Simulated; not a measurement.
# RbVO3, HSE06: a self-consistent calculation at fixed positions

Program: an electronic-structure code (development build), plane waves with its own PAW datasets. The cell is a known structure type with other elements put in, at an estimated volume. It was generated, and needn't be a real material.

## Input

Lengths are in Å, energies in eV and positions fractional. Keys for the starting density, mixing and convergence are left out.

```yaml
crystal:
  lattice:
    - [3.946441, 0.0, 0.0]
    - [0.0, 3.946441, 0.0]
    - [0.0, 0.0, 4.248138]
  atoms:
    - { symbol: Rb, position: [0.0, 0.0, 0.0] }
    - { symbol: V, position: [0.5, 0.5, 0.5251], spin: 2.0 }
    - { symbol: O, position: [0.5, 0.5, 0.9509] }
    - { symbol: O, position: [0.5, 0.0, 0.4742] }
    - { symbol: O, position: [0.0, 0.5, 0.4742] }
kpoints:
  mp_grid: { grid: [3, 3, 3], shift: [0, 0, 0] }
magnetization:
  spin_polarized: true
scf:
  occupations: { method: fermi_dirac, width: 0.0785 }
hamiltonian:
  pseudopotentials: { kind: paw }
  xc: hse06
basis:
  ecutwfc: 420
```

## Result

The hybrid ran on the mesh above. Its free energy and density were then corrected to a 5×5×4 mesh, by adding the change that a PBE run showed between the two meshes.

- Free energy: -7884.2784 eV per cell, -1576.8557 eV per atom (its zero depends on the PAW datasets)
- Valence electrons: 40
- k-points at the start of the run: 6
- Spin: collinear, with every site's spin moment under 0.01 μB

Electrons near each atom are the smooth valence density's integral over a sphere (radii in Å: Rb 1.40, V 1.40, O 0.95). The spheres may overlap, only waves up to 11 Å⁻¹ are summed, and the values aren't ionic charges.

| Atom | Electrons |
|---|---|
| Rb 1 | 7.56 |
| V 2 | 12.76 |
| O 3 | 5.61 |
| O 4 | 5.64 |
| O 5 | 5.64 |

Long-wave Fourier components of the smooth valence density, as its integral over the cell times exp(-iG·r), in electrons:

| h k l | d, Å | Re | Im |
|---|---|---|---|
| 0 0 1 | 4.248 | -9.15 | 1.50 |
| 0 1 0 | 3.946 | -8.90 | 0.00 |
| 1 0 0 | 3.946 | -8.90 | 0.00 |
| 0 1 1 | 2.891 | 7.52 | -2.63 |
| 0 1 -1 | 2.891 | 7.52 | 2.63 |
| 1 0 1 | 2.891 | 7.52 | -2.63 |
| 1 0 -1 | 2.891 | 7.52 | 2.63 |
| 1 1 0 | 2.791 | 7.05 | 0.00 |
| 1 -1 0 | 2.791 | 7.05 | 0.00 |
| 1 1 1 | 2.332 | 6.89 | 3.37 |
| 1 1 -1 | 2.332 | 6.89 | -3.37 |
| 1 -1 1 | 2.332 | 6.89 | 3.37 |
| 1 -1 -1 | 2.332 | 6.89 | -3.37 |
| 0 0 2 | 2.124 | 16.6 | 2.13 |

This state isn't known to be the ground state. A hybrid can settle in a wrong state on a partly filled d or f shell, so these values are doubtful.
